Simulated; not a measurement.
# As2Cs2H4O8, a composed functional: a self-consistent calculation at fixed positions

Program: an electronic-structure code (development build), plane waves with its own PAW datasets. The cell is disordered. It was generated, and needn't be a real material.

## Input

Lengths are in Å, energies in eV and positions fractional. Keys for the starting density, mixing and convergence are left out.

```yaml
crystal:
  lattice:
    - [6.753128, -0.701899, 0.520837]
    - [-0.133046, 6.084989, -0.046714]
    - [0.609548, 0.607135, 6.475217]
  atoms:
    - { symbol: As, position: [0.250218, 0.787352, 0.555173] }
    - { symbol: As, position: [0.099589, 0.440597, 0.86653] }
    - { symbol: Cs, position: [0.442163, 0.855281, 0.018716] }
    - { symbol: Cs, position: [0.75036, 0.35991, 0.33419] }
    - { symbol: H, position: [0.259276, 0.080929, 0.365913] }
    - { symbol: H, position: [0.614718, 0.730242, 0.5941] }
    - { symbol: H, position: [0.784805, 0.84053, 0.242423] }
    - { symbol: H, position: [0.354159, 0.482841, 0.546001] }
    - { symbol: O, position: [0.343491, 0.244089, 0.711258] }
    - { symbol: O, position: [0.068055, 0.111546, 0.079474] }
    - { symbol: O, position: [0.058076, 0.97961, 0.821532] }
    - { symbol: O, position: [0.620692, 0.4789, 0.785194] }
    - { symbol: O, position: [0.836208, 0.64169, 0.893815] }
    - { symbol: O, position: [0.84139, 0.185076, 0.774415] }
    - { symbol: O, position: [0.382526, 0.349963, 0.97842] }
    - { symbol: O, position: [0.119272, 0.183639, 0.565132] }
kpoints:
  mp_grid: { grid: [3, 3, 3], shift: [0.0, 0.5, 0.5] }
magnetization:
  spin_polarized: false
scf:
  occupations: { method: fermi_dirac, width: 0.0714 }
  lower_state_search: "off"
hamiltonian:
  pseudopotentials: { kind: paw }
  xc: { exchange: { pbe: 0.17, rpw86: 0.83 }, correlation: vwn5 }
basis:
  ecutwfc: 420
```

## Result

- Free energy: -26077.8073 eV per cell, -1629.8630 eV per atom (its zero depends on the PAW datasets)
- Energy extrapolated to zero smearing: -26077.7234 eV per cell
- Valence electrons: 100
- k-points at the start of the run: 14
- Spin: not polarised

Electrons near each atom are the smooth valence density's integral over a sphere (radii in Å: As 1.40, Cs 1.40, H 0.66, O 0.95). The spheres may overlap, only waves up to 11 Å⁻¹ are summed, and the values aren't ionic charges.

| Atom | Electrons |
|---|---|
| As 1 | 13.62 |
| As 2 | 13.52 |
| Cs 3 | 6.70 |
| Cs 4 | 6.68 |
| H 5 | 0.49 |
| H 6 | 0.46 |
| H 7 | 0.50 |
| H 8 | 0.51 |
| O 9 | 5.32 |
| O 10 | 5.30 |
| O 11 | 5.22 |
| O 12 | 5.22 |
| O 13 | 5.31 |
| O 14 | 5.27 |
| O 15 | 5.33 |
| O 16 | 5.29 |

Long-wave Fourier components of the smooth valence density, as its integral over the cell times exp(-iG·r), in electrons:

| h k l | d, Å | Re | Im |
|---|---|---|---|
| 1 0 0 | 6.656 | 12.4 | -20.0 |
| 0 0 1 | 6.413 | 10.5 | 32.3 |
| 0 1 0 | 6.005 | -6.76 | -10.2 |
| 1 0 1 | 5.072 | 14.4 | 14.5 |
| 1 -1 0 | 4.808 | 0.85 | -0.27 |
| 0 1 1 | 4.634 | -3.09 | -14.9 |
| 1 0 -1 | 4.268 | -5.48 | -1.95 |
| 1 1 0 | 4.176 | 6.16 | -15.1 |
| 0 1 -1 | 4.170 | -11.9 | 0.60 |
| 1 -1 1 | 3.922 | 9.04 | 10.0 |
| 1 1 1 | 3.830 | -19.3 | 2.38 |
| 1 -1 -1 | 3.776 | 12.0 | 2.52 |
| 2 0 0 | 3.328 | -8.21 | -5.43 |
| 1 1 -1 | 3.242 | -13.3 | 6.52 |

This state isn't known to be the ground state.
